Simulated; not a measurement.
# Ba4Te4, a composed functional: a self-consistent calculation at fixed positions

Program: an electronic-structure code (development build), plane waves with its own PAW datasets. The cell is strained, with displaced atoms. It was generated, and needn't be a real material.

## Input

Lengths are in Å, energies in eV and positions fractional. Keys for the starting density, mixing and convergence are left out.

```yaml
crystal:
  lattice:
    - [-6.866126, -0.022795, 0.009122]
    - [-0.009122, 0.000272, 6.869688]
    - [3.451297, 6.877046, 3.430555]
  atoms:
    - { symbol: Ba, position: [0.996993, 0.004541, 0.005061] }
    - { symbol: Ba, position: [0.519622, 0.491501, 0.99067] }
    - { symbol: Ba, position: [0.74799, 0.732259, 0.511443] }
    - { symbol: Ba, position: [0.259481, 0.26564, 0.502573] }
    - { symbol: Te, position: [0.751017, 0.252607, 0.507842] }
    - { symbol: Te, position: [0.266462, 0.73119, 0.501342] }
    - { symbol: Te, position: [0.015578, 0.490549, 0.99742] }
    - { symbol: Te, position: [0.493959, 0.990078, 0.99934] }
kpoints:
  mp_grid: { grid: [3, 3, 3], shift: [0.5, 0.5, 0.0] }
magnetization:
  spin_polarized: false
scf:
  occupations: { method: gaussian, width: 0.1779 }
  lower_state_search: "off"
hamiltonian:
  pseudopotentials: { kind: paw }
  xc: { exchange: rpbe, correlation: lda }
basis:
  ecutwfc: 420
```

## Result

- Free energy: -52300.9090 eV per cell, -6537.6136 eV per atom (its zero depends on the PAW datasets)
- Energy extrapolated to zero smearing: -52300.9090 eV per cell
- Valence electrons: 104
- k-points at the start of the run: 14
- Spin: not polarised

Electrons near each atom are the smooth valence density's integral over a sphere (radii in Å: Ba 1.40, Te 1.40). The spheres may overlap, only waves up to 11 Å⁻¹ are summed, and the values aren't ionic charges.

| Atom | Electrons |
|---|---|
| Ba 1 | 7.40 |
| Ba 2 | 7.39 |
| Ba 3 | 7.40 |
| Ba 4 | 7.40 |
| Te 5 | 14.31 |
| Te 6 | 14.34 |
| Te 7 | 14.32 |
| Te 8 | 14.31 |

Long-wave Fourier components of the smooth valence density, as its integral over the cell times exp(-iG·r), in electrons:

| h k l | d, Å | Re | Im |
|---|---|---|---|
| 0 0 1 | 6.865 | 0.01 | 2.03 |
| 1 0 -1 | 6.157 | 2.92 | -0.43 |
| 0 1 1 | 6.144 | 3.67 | -1.37 |
| 0 1 0 | 6.143 | -3.42 | -0.68 |
| 1 0 0 | 6.125 | -1.91 | -0.78 |
| 1 1 0 | 4.863 | 0.17 | -1.20 |
| 1 -1 -1 | 4.850 | -0.31 | -0.50 |
| 1 1 -1 | 3.977 | -26.4 | -1.34 |
| 1 -1 -2 | 3.970 | -26.0 | 3.39 |
| 1 1 1 | 3.959 | -26.2 | -1.09 |
| 1 -1 0 | 3.952 | -25.9 | 3.61 |
| 1 0 -2 | 3.820 | -2.91 | -0.28 |
| 0 1 2 | 3.809 | -2.88 | -1.48 |
| 0 1 -1 | 3.809 | 2.37 | 0.35 |

This state isn't known to be the ground state.
